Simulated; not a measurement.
# Au2Cs4S4, a composed functional: a self-consistent calculation at fixed positions

Program: an electronic-structure code (development build), plane waves with its own PAW datasets. The cell is a known structure type with other elements put in, at an estimated volume. It was generated, and needn't be a real material.

## Input

Lengths are in Å, energies in eV and positions fractional. Keys for the starting density, mixing and convergence are left out.

```yaml
crystal:
  lattice:
    - [8.028456, 0.0, 0.0]
    - [0.0, 10.132751, 0.0]
    - [0.0, 0.0, 4.621151]
  atoms:
    - { symbol: Au, position: [0.5, 0.5, 0.0] }
    - { symbol: Au, position: [0.0, 0.0, 0.0] }
    - { symbol: Cs, position: [0.39222, 0.83311, 0.5] }
    - { symbol: Cs, position: [0.60778, 0.16689, 0.5] }
    - { symbol: Cs, position: [0.89222, 0.66689, 0.5] }
    - { symbol: Cs, position: [0.10778, 0.33311, 0.5] }
    - { symbol: S, position: [0.23025, 0.59445, 0.0] }
    - { symbol: S, position: [0.76975, 0.40555, 0.0] }
    - { symbol: S, position: [0.73025, 0.90555, 0.0] }
    - { symbol: S, position: [0.26975, 0.09445, 0.0] }
kpoints:
  mp_grid: { grid: [3, 2, 4], shift: [0.5, 0.5, 0.5] }
magnetization:
  spin_polarized: false
scf:
  occupations: { method: fermi_dirac, width: 0.0669 }
  lower_state_search: "off"
hamiltonian:
  pseudopotentials: { kind: paw }
  xc: { exchange: r2scan, correlation: pbe }
basis:
  ecutwfc: 500
```

## Result

- Free energy: -52696.6507 eV per cell, -5269.6651 eV per atom (its zero depends on the PAW datasets)
- Energy extrapolated to zero smearing: -52696.5466 eV per cell
- Valence electrons: 98
- k-points at the start of the run: 4
- Spin: not polarised

Electrons near each atom are the smooth valence density's integral over a sphere (radii in Å: Au 1.40, Cs 1.40, S 1.32). The spheres may overlap, only waves up to 11 Å⁻¹ are summed, and the values aren't ionic charges.

| Atom | Electrons |
|---|---|
| Au 1 | 17.81 |
| Au 2 | 17.81 |
| Cs 3 | 6.69 |
| Cs 4 | 6.69 |
| Cs 5 | 6.69 |
| Cs 6 | 6.69 |
| S 7 | 5.25 |
| S 8 | 5.25 |
| S 9 | 5.25 |
| S 10 | 5.25 |

Long-wave Fourier components of the smooth valence density, as its integral over the cell times exp(-iG·r), in electrons:

| h k l | d, Å | Re | Im |
|---|---|---|---|
| 1 1 0 | 6.293 | 21.1 | 0.00 |
| 1 -1 0 | 6.293 | 21.1 | 0.00 |
| 0 2 0 | 5.066 | 27.0 | 0.00 |
| 0 0 1 | 4.621 | 26.5 | 0.00 |
| 1 2 0 | 4.285 | -4.43 | 0.00 |
| 1 -2 0 | 4.285 | 4.43 | 0.00 |
| 2 0 0 | 4.014 | 17.4 | 0.00 |
| 2 1 0 | 3.732 | -12.6 | 0.00 |
| 2 -1 0 | 3.732 | 12.6 | 0.00 |
| 1 1 1 | 3.725 | 32.5 | 0.00 |
| 1 1 -1 | 3.725 | 32.5 | 0.00 |
| 1 -1 1 | 3.725 | 32.5 | 0.00 |
| 1 -1 -1 | 3.725 | 32.5 | 0.00 |
| 0 2 1 | 3.414 | 38.2 | 0.00 |

This state isn't known to be the ground state.
